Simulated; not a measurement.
# Bi4La2Au2, a composed functional: a self-consistent calculation at fixed positions

Program: an electronic-structure code (development build), plane waves with its own PAW datasets. The cell is strained, with displaced atoms. It was generated, and needn't be a real material.

## Input

Lengths are in Å, energies in eV and positions fractional. Keys for the starting density, mixing and convergence are left out.

```yaml
crystal:
  lattice:
    - [4.689172, 0.148043, 0.110704]
    - [0.148043, 4.599553, 0.018583]
    - [0.23793, 0.039939, 10.088645]
  atoms:
    - { symbol: Bi, position: [0.307028, 0.225998, 0.807391] }
    - { symbol: Bi, position: [0.802632, 0.780263, 0.186895] }
    - { symbol: La, position: [0.762146, 0.802151, 0.770809] }
    - { symbol: La, position: [0.244036, 0.248347, 0.276118] }
    - { symbol: Bi, position: [0.706571, 0.279457, 0.492776] }
    - { symbol: Bi, position: [0.244574, 0.743098, 0.486607] }
    - { symbol: Au, position: [0.78746, 0.271693, 0.997151] }
    - { symbol: Au, position: [0.27613, 0.74496, 0.992276] }
kpoints:
  mp_grid: { grid: [4, 4, 2], shift: [0.0, 0.0, 0.5] }
magnetization:
  spin_polarized: false
scf:
  occupations: { method: gaussian, width: 0.1823 }
  lower_state_search: "off"
hamiltonian:
  pseudopotentials: { kind: paw }
  xc: { exchange: { pbe: 0.63, slater: 0.37 }, correlation: lda }
basis:
  ecutwfc: 420
```

## Result

- Free energy: -88035.3666 eV per cell, -11004.4208 eV per atom (its zero depends on the PAW datasets)
- Energy extrapolated to zero smearing: -88035.3370 eV per cell
- Valence electrons: 120
- k-points at the start of the run: 16
- Spin: not polarised

Electrons near each atom are the smooth valence density's integral over a sphere (radii in Å: Bi 1.40, La 1.40, Au 1.40). The spheres may overlap, only waves up to 11 Å⁻¹ are summed, and the values aren't ionic charges.

| Atom | Electrons |
|---|---|
| Bi 1 | 13.02 |
| Bi 2 | 12.96 |
| La 3 | 8.31 |
| La 4 | 8.32 |
| Bi 5 | 12.99 |
| Bi 6 | 13.01 |
| Au 7 | 17.84 |
| Au 8 | 17.86 |

Long-wave Fourier components of the smooth valence density, as its integral over the cell times exp(-iG·r), in electrons:

| h k l | d, Å | Re | Im |
|---|---|---|---|
| 0 0 1 | 10.080 | 18.3 | -0.39 |
| 0 0 2 | 5.040 | 23.8 | 8.83 |
| 1 0 0 | 4.678 | -1.08 | -0.56 |
| 0 1 0 | 4.593 | 0.98 | -0.15 |
| 1 0 1 | 4.321 | 9.67 | -3.97 |
| 0 1 1 | 4.188 | 8.75 | 3.79 |
| 0 1 -1 | 4.170 | -5.71 | 0.45 |
| 1 0 -1 | 4.170 | -2.60 | 8.72 |
| 1 0 2 | 3.512 | 12.3 | -4.55 |
| 0 1 2 | 3.404 | 3.02 | 0.53 |
| 1 1 0 | 3.386 | 17.0 | 3.04 |
| 0 1 -2 | 3.385 | -18.9 | 0.93 |
| 0 0 3 | 3.360 | -7.36 | -1.87 |
| 1 0 -2 | 3.351 | -14.6 | 4.15 |

This state isn't known to be the ground state.
